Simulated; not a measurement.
# CePd3GaLaBAl2Ru2, r2SCAN: a self-consistent calculation at fixed positions

Program: an electronic-structure code (development build), plane waves with its own PAW datasets. The cell is a stack of two films. It was generated, and needn't be a real material.

## Input

Lengths are in Å, energies in eV and positions fractional. Keys for the starting density, mixing and convergence are left out.

```yaml
crystal:
  lattice:
    - [4.525361, 0.061442, 0.089625]
    - [-0.061442, -4.15971, 0.000742]
    - [0.217103, -0.001797, 11.011022]
  atoms:
    - { symbol: Ce, position: [0.997897, 0.580794, 0.339646] }
    - { symbol: Pd, position: [0.52238, 0.569377, 0.125017] }
    - { symbol: Pd, position: [0.995131, 0.125364, 0.117933] }
    - { symbol: Pd, position: [0.513173, 0.087019, 0.331256] }
    - { symbol: Ga, position: [0.557944, 0.04044, 0.097629] }
    - { symbol: La, position: [0.257053, 0.178284, 0.555324] }
    - { symbol: B, position: [0.296459, 0.090679, 0.759997] }
    - { symbol: Al, position: [0.727109, 0.648043, 0.905932] }
    - { symbol: Al, position: [0.703476, 0.618425, 0.643404] }
    - { symbol: Ru, position: [0.717639, 0.171717, 0.763271] }
    - { symbol: Ru, position: [0.206705, 0.649591, 0.763726] }
kpoints:
  mp_grid: { grid: [4, 4, 2], shift: [0.5, 0.5, 0.5] }
magnetization:
  spin_polarized: false
scf:
  occupations: { method: fermi_dirac }
  lower_state_search: standard
hamiltonian:
  pseudopotentials: { kind: paw }
  xc: r2scan
basis:
  ecutwfc: 500
```

## Result

- Free energy: -50619.2121 eV per cell, -4601.7466 eV per atom (its zero depends on the PAW datasets)
- Energy extrapolated to zero smearing: -50619.0437 eV per cell
- Valence electrons: 131
- k-points at the start of the run: 16
- Spin: not polarised

Electrons near each atom are the smooth valence density's integral over a sphere (radii in Å: Ce 1.40, Pd 1.40, Ga 1.40, La 1.40, B 1.15, Al 1.40, Ru 1.40). The spheres may overlap, only waves up to 11 Å⁻¹ are summed, and the values aren't ionic charges.

| Atom | Electrons |
|---|---|
| Ce 1 | 9.30 |
| Pd 2 | 17.87 |
| Pd 3 | 17.60 |
| Pd 4 | 17.40 |
| Ga 5 | 13.84 |
| La 6 | 8.50 |
| B 7 | 3.41 |
| Al 8 | 2.08 |
| Al 9 | 2.50 |
| Ru 10 | 15.52 |
| Ru 11 | 15.47 |

Long-wave Fourier components of the smooth valence density, as its integral over the cell times exp(-iG·r), in electrons:

| h k l | d, Å | Re | Im |
|---|---|---|---|
| 0 0 1 | 11.005 | 14.9 | -15.3 |
| 0 0 2 | 5.502 | -29.7 | -21.2 |
| 1 0 0 | 4.521 | -17.9 | 1.99 |
| 1 0 1 | 4.241 | 3.35 | 22.5 |
| 0 1 0 | 4.159 | 14.7 | -16.5 |
| 1 0 -1 | 4.125 | -10.9 | -2.24 |
| 0 1 1 | 3.892 | -3.68 | -7.19 |
| 0 1 -1 | 3.889 | 6.26 | 10.6 |
| 0 0 3 | 3.668 | -8.76 | -47.6 |
| 1 0 2 | 3.563 | 3.50 | 1.19 |
| 1 0 -2 | 3.427 | 0.30 | -4.43 |
| 0 1 2 | 3.319 | -3.40 | -3.17 |
| 0 1 -2 | 3.316 | 6.74 | 1.56 |
| 1 -1 0 | 3.105 | -18.3 | 7.77 |

This state isn't known to be the ground state.
